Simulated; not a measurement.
# S6P2Tl2, HSE06: a self-consistent calculation at fixed positions

Program: an electronic-structure code (development build), plane waves with its own PAW datasets. The cell is strained, with displaced atoms. It was generated, and needn't be a real material.

## Input

Lengths are in Å, energies in eV and positions fractional. Keys for the starting density, mixing and convergence are left out.

```yaml
crystal:
  lattice:
    - [-0.091541, 7.068753, 0.022629]
    - [4.104183, -3.572247, 4.585841]
    - [3.921104, 3.466893, -4.505335]
  atoms:
    - { symbol: S, position: [0.502059, 0.311188, 0.299306] }
    - { symbol: S, position: [0.484467, 0.699354, 0.710665] }
    - { symbol: P, position: [0.331551, 0.326178, 0.661968] }
    - { symbol: P, position: [0.64898, 0.634677, 0.365769] }
    - { symbol: Tl, position: [0.955842, 0.705532, 0.726624] }
    - { symbol: Tl, position: [0.984537, 0.242001, 0.271994] }
    - { symbol: S, position: [0.479852, 0.246198, 0.750715] }
    - { symbol: S, position: [0.998876, 0.179629, 0.739352] }
    - { symbol: S, position: [0.525191, 0.770994, 0.228084] }
    - { symbol: S, position: [0.052828, 0.806808, 0.212456] }
kpoints:
  mp_grid: { grid: [2, 2, 2], shift: [0, 0, 0] }
magnetization:
  spin_polarized: false
scf:
  occupations: { method: gaussian, width: 0.0865 }
hamiltonian:
  pseudopotentials: { kind: paw }
  xc: hse06
basis:
  ecutwfc: 420
```

## Result

The hybrid ran on the mesh above. Its free energy and density were then corrected to a 3×3×3 mesh, by adding the change that a PBE run showed between the two meshes.

- Free energy: -29824.4492 eV per cell, -2982.4449 eV per atom (its zero depends on the PAW datasets)
- Valence electrons: 72
- k-points at the start of the run: 8
- Spin: not polarised

Electrons near each atom are the smooth valence density's integral over a sphere (radii in Å: S 1.32, P 1.39, Tl 1.40). The spheres may overlap, only waves up to 11 Å⁻¹ are summed, and the values aren't ionic charges.

| Atom | Electrons |
|---|---|
| S 1 | 5.61 |
| S 2 | 5.43 |
| P 3 | 5.95 |
| P 4 | 5.24 |
| Tl 5 | 11.11 |
| Tl 6 | 11.11 |
| S 7 | 5.70 |
| S 8 | 5.57 |
| S 9 | 5.22 |
| S 10 | 5.17 |

Long-wave Fourier components of the smooth valence density, as the integral over the cell of the density times exp(-iG·r), in electrons:

| h k l | d, Å | Re | Im |
|---|---|---|---|
| 0 1 0 | 6.082 | -5.41 | -0.55 |
| 0 0 1 | 5.962 | -8.62 | 0.51 |
| 1 0 0 | 5.603 | 7.24 | 1.81 |
| 1 -1 1 | 5.566 | 7.74 | 2.33 |
| 1 -1 0 | 5.373 | 11.8 | -0.61 |
| 1 0 1 | 5.235 | 5.11 | -0.94 |
| 0 1 -1 | 4.556 | 9.26 | 4.48 |
| 0 1 1 | 4.011 | -2.85 | -0.81 |
| 2 -1 1 | 3.533 | 12.8 | 4.30 |
| 1 -2 1 | 3.489 | -2.64 | 0.91 |
| 1 1 0 | 3.468 | -0.01 | -1.64 |
| 1 0 -1 | 3.461 | -0.71 | -0.47 |
| 1 -1 2 | 3.406 | -5.46 | -0.10 |
| 1 -2 0 | 3.306 | -11.1 | 4.89 |

This state isn't known to be the ground state.
